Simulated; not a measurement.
# Mn2Se2, r2SCAN: a self-consistent calculation at fixed positions

Program: an electronic-structure code (development build), plane waves with its own PAW datasets. The cell is strained, with displaced atoms. It was generated, and needn't be a real material.

## Input

Lengths are in Å, energies in eV and positions fractional. Keys for the starting density, mixing and convergence are left out.

```yaml
crystal:
  lattice:
    - [-2.741268, 0.024198, 2.781965]
    - [2.783444, -0.054692, 2.824141]
    - [-0.07889, 5.483058, -0.030494]
  atoms:
    - { symbol: Mn, position: [0.008235, 0.963563, 0.001259] }
    - { symbol: Mn, position: [0.536733, 0.494438, 0.510588] }
    - { symbol: Se, position: [0.048134, 0.993591, 0.515746] }
    - { symbol: Se, position: [0.601342, 0.56183, 0.991118] }
kpoints:
  mp_grid: { grid: [5, 5, 4], shift: [0.5, 0.5, 0.5] }
magnetization:
  spin_polarized: false
scf:
  occupations: { method: fermi_dirac, width: 0.0159 }
  lower_state_search: "off"
hamiltonian:
  pseudopotentials: { kind: paw }
  xc: r2scan
basis:
  ecutwfc: 500
```

## Result

- Free energy: -18760.1636 eV per cell, -4690.0409 eV per atom (its zero depends on the PAW datasets)
- Energy extrapolated to zero smearing: -18760.1536 eV per cell
- Valence electrons: 62
- k-points at the start of the run: 50
- Spin: not polarised

Electrons near each atom are the smooth valence density's integral over a sphere (radii in Å: Mn 1.40, Se 1.40). The spheres may overlap, only waves up to 11 Å⁻¹ are summed, and the values aren't ionic charges.

| Atom | Electrons |
|---|---|
| Mn 1 | 14.15 |
| Mn 2 | 13.91 |
| Se 3 | 15.02 |
| Se 4 | 15.12 |

Long-wave Fourier components of the smooth valence density, as its integral over the cell times exp(-iG·r), in electrons:

| h k l | d, Å | Re | Im |
|---|---|---|---|
| 0 0 1 | 5.481 | 0.06 | 2.97 |
| 0 1 0 | 3.964 | 0.64 | 7.65 |
| 1 0 0 | 3.905 | 2.21 | 5.87 |
| 0 1 -1 | 3.256 | -0.34 | 7.08 |
| 1 0 1 | 3.200 | 1.14 | 6.96 |
| 0 1 1 | 3.170 | -0.74 | 6.44 |
| 1 0 -1 | 3.161 | 1.59 | 7.35 |
| 1 1 0 | 2.803 | 34.8 | -11.6 |
| 1 -1 0 | 2.761 | 38.5 | -11.3 |
| 0 0 2 | 2.741 | 39.6 | -2.32 |
| 1 1 -1 | 2.506 | -5.02 | -3.95 |
| 1 -1 1 | 2.495 | 0.90 | 2.66 |
| 1 1 1 | 2.485 | -3.30 | -0.44 |
| 1 -1 -1 | 2.438 | -0.29 | -1.26 |

This state isn't known to be the ground state.
